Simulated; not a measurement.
# FeAlCl5, a composed functional: a self-consistent calculation at fixed positions

Program: an electronic-structure code (development build), plane waves with its own PAW datasets. The cell is a known structure type with other elements put in, at an estimated volume. It was generated, and needn't be a real material.

## Input

Lengths are in Å, energies in eV and positions fractional. Keys for the starting density, mixing and convergence are left out.

```yaml
crystal:
  lattice:
    - [0.0, 0.0, 4.467122]
    - [4.664334, -3.894636, 2.233561]
    - [4.664334, 3.894636, -2.233561]
  atoms:
    - { symbol: Fe, position: [0.0, 0.0, 0.0] }
    - { symbol: Al, position: [0.0, 0.5, 0.5] }
    - { symbol: Cl, position: [0.0, 0.742, 0.742] }
    - { symbol: Cl, position: [0.0, 0.258, 0.258] }
    - { symbol: Cl, position: [0.5, 0.5, 0.5] }
    - { symbol: Cl, position: [0.709, 0.791, 0.209] }
    - { symbol: Cl, position: [0.291, 0.209, 0.791] }
kpoints:
  mp_grid: { grid: [5, 3, 3], shift: [0.5, 0.0, 0.0] }
magnetization:
  spin_polarized: false
scf:
  occupations: { method: fermi_dirac }
  lower_state_search: "off"
hamiltonian:
  pseudopotentials: { kind: paw }
  xc: { exchange: { rpw86: 0.15, pbe: 0.85 }, correlation: pbesol }
basis:
  ecutwfc: 420
```

## Result

- Free energy: -10458.1607 eV per cell, -1494.0230 eV per atom (its zero depends on the PAW datasets)
- Energy extrapolated to zero smearing: -10458.0031 eV per cell
- Valence electrons: 54
- k-points at the start of the run: 16
- Spin: not polarised

Electrons near each atom are the smooth valence density's integral over a sphere (radii in Å: Fe 1.40, Al 1.40, Cl 1.28). The spheres may overlap, only waves up to 11 Å⁻¹ are summed, and the values aren't ionic charges.

| Atom | Electrons |
|---|---|
| Fe 1 | 14.94 |
| Al 2 | 2.70 |
| Cl 3 | 6.28 |
| Cl 4 | 6.28 |
| Cl 5 | 6.37 |
| Cl 6 | 6.22 |
| Cl 7 | 6.22 |

Long-wave Fourier components of the smooth valence density, as its integral over the cell times exp(-iG·r), in electrons:

| h k l | d, Å | Re | Im |
|---|---|---|---|
| 0 0 1 | 5.979 | 9.03 | 0.00 |
| 0 1 0 | 5.979 | 9.03 | 0.00 |
| 0 1 1 | 4.664 | 19.8 | 0.00 |
| 1 0 -1 | 4.029 | 6.67 | 0.00 |
| 1 1 0 | 4.029 | 6.67 | 0.00 |
| 0 1 -1 | 3.895 | 19.5 | 0.00 |
| 1 0 0 | 3.875 | 15.8 | 0.00 |
| 1 1 -1 | 3.875 | 15.8 | 0.00 |
| 0 0 2 | 2.990 | 2.19 | 0.00 |
| 0 2 0 | 2.990 | 2.19 | 0.00 |
| 1 0 -2 | 2.981 | -0.44 | 0.00 |
| 1 1 1 | 2.981 | -0.44 | 0.00 |
| 1 2 0 | 2.981 | -0.44 | 0.00 |
| 1 -1 -1 | 2.981 | -0.44 | 0.00 |

This state isn't known to be the ground state.
